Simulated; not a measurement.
# Sn2Na2Cs2, PBE: a self-consistent calculation at fixed positions

Program: an electronic-structure code (development build), plane waves with its own PAW datasets. The cell is a known structure type with other elements put in, then strained and with its atoms displaced. It was generated, and needn't be a real material.

## Input

Lengths are in Å, energies in eV and positions fractional. Keys for the starting density, mixing and convergence are left out.

```yaml
crystal:
  lattice:
    - [4.905997, 0.092192, -0.123893]
    - [0.092192, 5.005886, 0.031239]
    - [-0.201889, 0.050905, 7.893141]
  atoms:
    - { symbol: Sn, position: [0.232434, 0.220369, 0.166204] }
    - { symbol: Sn, position: [0.804505, 0.78702, 0.795976] }
    - { symbol: Na, position: [0.77868, 0.212828, 0.022926] }
    - { symbol: Na, position: [0.238018, 0.757757, 0.015232] }
    - { symbol: Cs, position: [0.236398, 0.254452, 0.675324] }
    - { symbol: Cs, position: [0.694118, 0.754102, 0.384044] }
kpoints:
  mp_grid: { grid: [4, 4, 3], shift: [0.5, 0.5, 0.0] }
magnetization:
  spin_polarized: false
scf:
  occupations: { method: fermi_dirac }
  lower_state_search: "off"
hamiltonian:
  pseudopotentials: { kind: paw }
  xc: pbe
basis:
  ecutwfc: 420
```

## Result

- Free energy: -26360.2330 eV per cell, -4393.3722 eV per atom (its zero depends on the PAW datasets)
- Energy extrapolated to zero smearing: -26360.1469 eV per cell
- Valence electrons: 64
- k-points at the start of the run: 24
- Spin: not polarised

Electrons near each atom are the smooth valence density's integral over a sphere (radii in Å: Sn 1.40, Na 1.40, Cs 1.40). The spheres may overlap, only waves up to 11 Å⁻¹ are summed, and the values aren't ionic charges.

| Atom | Electrons |
|---|---|
| Sn 1 | 12.33 |
| Sn 2 | 12.29 |
| Na 3 | 8.60 |
| Na 4 | 8.57 |
| Cs 5 | 6.73 |
| Cs 6 | 6.71 |

Long-wave Fourier components of the smooth valence density, as its integral over the cell times exp(-iG·r), in electrons:

| h k l | d, Å | Re | Im |
|---|---|---|---|
| 0 0 1 | 7.885 | 18.0 | 0.88 |
| 0 1 0 | 5.003 | 6.89 | 0.05 |
| 1 0 0 | 4.899 | 5.55 | -1.08 |
| 1 0 -1 | 4.260 | 15.0 | -7.43 |
| 0 1 1 | 4.252 | -7.51 | -3.36 |
| 0 1 -1 | 4.198 | 14.9 | -3.59 |
| 1 0 1 | 4.069 | -6.00 | -0.20 |
| 0 0 2 | 3.942 | -1.37 | -5.87 |
| 1 1 0 | 3.568 | -10.4 | 1.39 |
| 1 -1 0 | 3.436 | 12.1 | 2.07 |
| 1 1 -1 | 3.284 | 18.8 | 3.91 |
| 1 1 1 | 3.218 | 4.10 | -0.80 |
| 1 -1 -1 | 3.204 | -11.2 | -3.03 |
| 1 0 -2 | 3.151 | 15.2 | 0.49 |

This state isn't known to be the ground state.
